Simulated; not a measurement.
# Au3RbSe2, PBE: a self-consistent calculation at fixed positions

Program: an electronic-structure code (development build), plane waves with its own PAW datasets. The cell matches entry 1510509 of the Crystallography Open Database, at 1.028 times its volume per atom.

## Input

Lengths are in Å, energies in eV and positions fractional. Keys for the starting density, mixing and convergence are left out.

```yaml
crystal:
  lattice:
    - [6.169335, 0.0, 0.0]
    - [-3.084668, 5.342804, 0.0]
    - [0.0, 0.0, 5.273005]
  atoms:
    - { symbol: Au, position: [0.5, 0.0, 0.0] }
    - { symbol: Au, position: [0.0, 0.5, 0.0] }
    - { symbol: Au, position: [0.5, 0.5, 0.0] }
    - { symbol: Rb, position: [0.0, 0.0, 0.5] }
    - { symbol: Se, position: [0.6667, 0.3333, 0.325] }
    - { symbol: Se, position: [0.3333, 0.6667, 0.675] }
kpoints:
  mp_grid: { grid: [4, 4, 4], shift: [0.0, 0.0, 0.0] }
magnetization:
  spin_polarized: false
scf:
  occupations: { method: fermi_dirac, width: 0.0867 }
  lower_state_search: "off"
hamiltonian:
  pseudopotentials: { kind: paw }
  xc: pbe
basis:
  ecutwfc: 420
```

## Result

- Free energy: -53656.1740 eV per cell, -8942.6957 eV per atom (its zero depends on the PAW datasets)
- Energy extrapolated to zero smearing: -53656.1740 eV per cell
- Valence electrons: 98
- k-points at the start of the run: 24
- Spin: not polarised

Electrons near each atom are the smooth valence density's integral over a sphere (radii in Å: Au 1.40, Rb 1.40, Se 1.40). The spheres may overlap, only waves up to 11 Å⁻¹ are summed, and the values aren't ionic charges.

| Atom | Electrons |
|---|---|
| Au 1 | 17.86 |
| Au 2 | 17.86 |
| Au 3 | 17.86 |
| Rb 4 | 7.44 |
| Se 5 | 15.16 |
| Se 6 | 15.16 |

Long-wave Fourier components of the smooth valence density, as its integral over the cell times exp(-iG·r), in electrons:

| h k l | d, Å | Re | Im |
|---|---|---|---|
| 0 1 0 | 5.343 | -23.4 | 0.00 |
| 1 0 0 | 5.343 | -23.4 | 0.00 |
| 1 -1 0 | 5.343 | -23.5 | 0.00 |
| 0 0 1 | 5.273 | 28.9 | 0.00 |
| 1 0 1 | 3.753 | 5.45 | 0.00 |
| 1 0 -1 | 3.753 | -32.4 | 0.00 |
| 0 1 1 | 3.753 | -32.4 | 0.00 |
| 0 1 -1 | 3.753 | 5.45 | 0.00 |
| 1 -1 1 | 3.753 | -32.4 | 0.00 |
| 1 -1 -1 | 3.753 | 5.45 | 0.00 |
| 1 1 0 | 3.085 | 14.3 | 0.00 |
| 2 -1 0 | 3.085 | 14.3 | 0.00 |
| 1 -2 0 | 3.085 | 14.3 | 0.00 |
| 0 2 0 | 2.671 | 24.9 | 0.00 |

This state isn't known to be the ground state.
